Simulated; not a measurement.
# DyBi, r2SCAN: a self-consistent calculation at fixed positions

Program: an electronic-structure code (development build), plane waves with its own PAW datasets. The cell is a known structure type with other elements put in, then strained and with its atoms displaced. It was generated, and needn't be a real material.

## Input

Lengths are in Å, energies in eV and positions fractional. Keys for the starting density, mixing and convergence are left out.

```yaml
crystal:
  lattice:
    - [3.673256, 0.000964, 0.001574]
    - [0.000964, 3.674887, 0.000424]
    - [0.001574, 0.000424, 3.676229]
  atoms:
    - { symbol: Dy, position: [0.02709, 0.037635, 0.013448] }
    - { symbol: Bi, position: [0.461343, 0.515072, 0.512307] }
kpoints:
  mp_grid: { grid: [5, 5, 5], shift: [0.0, 0.0, 0.0] }
magnetization:
  spin_polarized: false
scf:
  occupations: { method: fermi_dirac }
  lower_state_search: standard
hamiltonian:
  pseudopotentials: { kind: paw }
  xc: r2scan
basis:
  ecutwfc: 500
```

## Result

- Free energy: -23025.7503 eV per cell, -11512.8751 eV per atom (its zero depends on the PAW datasets)
- Energy extrapolated to zero smearing: -23025.6104 eV per cell
- Valence electrons: 35
- k-points at the start of the run: 63
- Spin: not polarised

Electrons near each atom are the smooth valence density's integral over a sphere (radii in Å: Dy 1.40, Bi 1.40). The spheres may overlap, only waves up to 11 Å⁻¹ are summed, and the values aren't ionic charges.

| Atom | Electrons |
|---|---|
| Dy 1 | 17.99 |
| Bi 2 | 13.18 |

Long-wave Fourier components of the smooth valence density, as its integral over the cell times exp(-iG·r), in electrons:

| h k l | d, Å | Re | Im |
|---|---|---|---|
| 0 0 1 | 3.676 | 4.66 | -0.46 |
| 0 1 0 | 3.675 | 4.32 | -2.47 |
| 1 0 0 | 3.673 | 4.75 | -4.80 |
| 1 0 1 | 2.599 | 17.5 | -1.77 |
| 0 1 1 | 2.599 | 17.3 | -4.71 |
| 0 1 -1 | 2.599 | 17.8 | -1.83 |
| 1 1 0 | 2.599 | 17.0 | -3.52 |
| 1 0 -1 | 2.597 | 17.6 | 1.11 |
| 1 -1 0 | 2.597 | 17.6 | 2.95 |
| 1 1 1 | 2.123 | 3.52 | -4.74 |
| 1 -1 1 | 2.122 | 4.76 | -1.41 |
| 1 1 -1 | 2.121 | 4.27 | -4.03 |
| 1 -1 -1 | 2.121 | 4.89 | -0.50 |
| 0 0 2 | 1.838 | 11.1 | -1.84 |

This state isn't known to be the ground state.
